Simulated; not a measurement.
# Bi2Ag2K4, PBE: a self-consistent calculation at fixed positions

Program: an electronic-structure code (development build), plane waves with its own PAW datasets. The cell matches entry 7209319 of the Crystallography Open Database, at 1.016 times its volume per atom.

## Input

Lengths are in Å, energies in eV and positions fractional. Keys for the starting density, mixing and convergence are left out.

```yaml
crystal:
  lattice:
    - [5.308213, 4.212389, 0.0]
    - [5.308213, -4.212389, 0.0]
    - [0.0, 0.0, -6.363824]
  atoms:
    - { symbol: Bi, position: [0.2302, 0.7698, 0.75] }
    - { symbol: Bi, position: [0.7698, 0.2302, 0.25] }
    - { symbol: Ag, position: [0.496, 0.496, 0.0] }
    - { symbol: Ag, position: [0.504, 0.504, 0.5] }
    - { symbol: K, position: [0.678, 0.976, 0.737] }
    - { symbol: K, position: [0.322, 0.024, 0.237] }
    - { symbol: K, position: [0.976, 0.678, 0.263] }
    - { symbol: K, position: [0.024, 0.322, 0.763] }
kpoints:
  mp_grid: { grid: [3, 3, 3], shift: [0.0, 0.0, 0.5] }
magnetization:
  spin_polarized: false
scf:
  occupations: { method: fermi_dirac }
  lower_state_search: "off"
hamiltonian:
  pseudopotentials: { kind: paw }
  xc: pbe
basis:
  ecutwfc: 420
```

## Result

- Free energy: -46128.0841 eV per cell, -5766.0105 eV per atom (its zero depends on the PAW datasets)
- Energy extrapolated to zero smearing: -46128.0837 eV per cell
- Valence electrons: 104
- k-points at the start of the run: 8
- Spin: not polarised

Electrons near each atom are the smooth valence density's integral over a sphere (radii in Å: Bi 1.40, Ag 1.40, K 1.40). The spheres may overlap, only waves up to 11 Å⁻¹ are summed, and the values aren't ionic charges.

| Atom | Electrons |
|---|---|
| Bi 1 | 12.95 |
| Bi 2 | 12.95 |
| Ag 3 | 18.01 |
| Ag 4 | 18.01 |
| K 5 | 7.83 |
| K 6 | 7.83 |
| K 7 | 7.83 |
| K 8 | 7.83 |

Long-wave Fourier components of the smooth valence density, as its integral over the cell times exp(-iG·r), in electrons:

| h k l | d, Å | Re | Im |
|---|---|---|---|
| 0 1 0 | 6.599 | -23.0 | 0.00 |
| 1 0 0 | 6.599 | -23.0 | 0.00 |
| 1 1 0 | 5.308 | 41.1 | 0.00 |
| 0 1 1 | 4.581 | -12.4 | -1.94 |
| 0 1 -1 | 4.581 | 12.4 | -1.94 |
| 1 0 1 | 4.581 | 12.4 | -1.94 |
| 1 0 -1 | 4.581 | -12.4 | -1.94 |
| 1 -1 0 | 4.212 | 2.11 | 0.00 |
| 1 1 1 | 4.076 | 0.00 | -0.18 |
| 1 1 -1 | 4.076 | 0.00 | -0.18 |
| 1 -1 1 | 3.513 | -17.1 | 0.00 |
| 1 -1 -1 | 3.513 | 17.1 | 0.00 |
| 0 2 0 | 3.300 | 13.8 | 0.00 |
| 2 0 0 | 3.300 | 13.8 | 0.00 |

This state isn't known to be the ground state.
